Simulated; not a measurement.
# N8P4Li4Cd3Ba6, r2SCAN: a self-consistent calculation at fixed positions

Program: an electronic-structure code (development build), plane waves with its own PAW datasets. The cell is a stack of two films. It was generated, and needn't be a real material.

## Input

Lengths are in Å, energies in eV and positions fractional. Keys for the starting density, mixing and convergence are left out.

```yaml
crystal:
  lattice:
    - [4.3777, 0.061036, -0.026565]
    - [-0.061036, -4.526508, 0.008798]
    - [-0.17765, -0.058836, 30.334819]
  atoms:
    - { symbol: "N", position: [0.839871, 0.755419, 0.040172] }
    - { symbol: "N", position: [0.384722, 0.208292, 0.177207] }
    - { symbol: "N", position: [0.946513, 0.240636, 0.113029] }
    - { symbol: "N", position: [0.453497, 0.776612, 0.233414] }
    - { symbol: "N", position: [0.505206, 0.232708, 0.046263] }
    - { symbol: "N", position: [0.010804, 0.666105, 0.167781] }
    - { symbol: "N", position: [0.494659, 0.643171, 0.117801] }
    - { symbol: "N", position: [0.940757, 0.147201, 0.237312] }
    - { symbol: P, position: [0.709655, 0.45235, 0.080302] }
    - { symbol: P, position: [0.224218, 0.966593, 0.209827] }
    - { symbol: P, position: [0.744583, 0.013561, 0.016846] }
    - { symbol: P, position: [0.221139, 0.437375, 0.144303] }
    - { symbol: Li, position: [0.199462, 0.93531, 0.081728] }
    - { symbol: Li, position: [0.640673, 0.443002, 0.202785] }
    - { symbol: Li, position: [0.165531, 0.47452, 0.024859] }
    - { symbol: Li, position: [0.744852, 0.011466, 0.143572] }
    - { symbol: Cd, position: [0.551438, 0.335671, 0.391002] }
    - { symbol: Cd, position: [0.022245, 0.805441, 0.624001] }
    - { symbol: Cd, position: [0.575034, 0.295344, 0.866169] }
    - { symbol: Ba, position: [0.039658, 0.789105, 0.450208] }
    - { symbol: Ba, position: [0.53692, 0.31276, 0.690724] }
    - { symbol: Ba, position: [0.015109, 0.84007, 0.936517] }
    - { symbol: Ba, position: [0.052317, 0.794969, 0.336409] }
    - { symbol: Ba, position: [0.536185, 0.290029, 0.564799] }
    - { symbol: Ba, position: [0.030855, 0.8308, 0.804439] }
kpoints:
  mp_grid: { grid: [4, 4, 1], shift: [0.0, 0.5, 0.0] }
magnetization:
  spin_polarized: false
scf:
  occupations: { method: fermi_dirac, width: 0.1229 }
  lower_state_search: "off"
hamiltonian:
  pseudopotentials: { kind: paw }
  xc: r2scan
basis:
  ecutwfc: 500
```

## Result

- Free energy: -67531.8648 eV per cell, -2701.2746 eV per atom (its zero depends on the PAW datasets)
- Energy extrapolated to zero smearing: -67531.5189 eV per cell
- Valence electrons: 192
- k-points at the start of the run: 8
- Spin: not polarised

Electrons near each atom are the smooth valence density's integral over a sphere (radii in Å: N 1.02, P 1.39, Li 1.40, Cd 1.40, Ba 1.40). The spheres may overlap, only waves up to 11 Å⁻¹ are summed, and the values aren't ionic charges.

| Atom | Electrons |
|---|---|
| N 1 | 5.39 |
| N 2 | 5.46 |
| N 3 | 5.21 |
| N 4 | 5.00 |
| N 5 | 5.24 |
| N 6 | 5.11 |
| N 7 | 5.17 |
| N 8 | 4.66 |
| P 9 | 6.44 |
| P 10 | 7.11 |
| P 11 | 6.60 |
| P 12 | 7.52 |
| Li 13 | 3.21 |
| Li 14 | 4.00 |
| Li 15 | 3.15 |
| Li 16 | 4.15 |
| Cd 17 | 18.75 |
| Cd 18 | 18.71 |
| Cd 19 | 18.70 |
| Ba 20 | 7.36 |
| Ba 21 | 7.33 |
| Ba 22 | 7.38 |
| Ba 23 | 7.33 |
| Ba 24 | 7.34 |
| Ba 25 | 7.33 |

Long-wave Fourier components of the smooth valence density, as its integral over the cell times exp(-iG·r), in electrons:

| h k l | d, Å | Re | Im |
|---|---|---|---|
| 0 0 1 | 30.333 | 13.4 | -15.8 |
| 0 0 2 | 15.166 | 1.42 | -12.3 |
| 0 0 3 | 10.111 | -5.24 | -3.98 |
| 0 0 4 | 7.583 | -53.7 | 5.46 |
| 0 0 5 | 6.067 | 28.1 | -22.3 |
| 0 0 6 | 5.056 | -3.30 | -19.8 |
| 0 1 0 | 4.525 | -1.11 | -6.90 |
| 0 1 1 | 4.478 | -0.68 | -3.31 |
| 0 1 -1 | 4.473 | 4.63 | -11.9 |
| 1 0 0 | 4.376 | -3.82 | 10.6 |
| 0 1 2 | 4.341 | 18.1 | -6.48 |
| 1 0 -1 | 4.339 | 1.27 | 1.79 |
| 0 0 7 | 4.333 | -1.81 | -3.38 |
| 0 1 -2 | 4.332 | -23.0 | 6.69 |

This state isn't known to be the ground state.
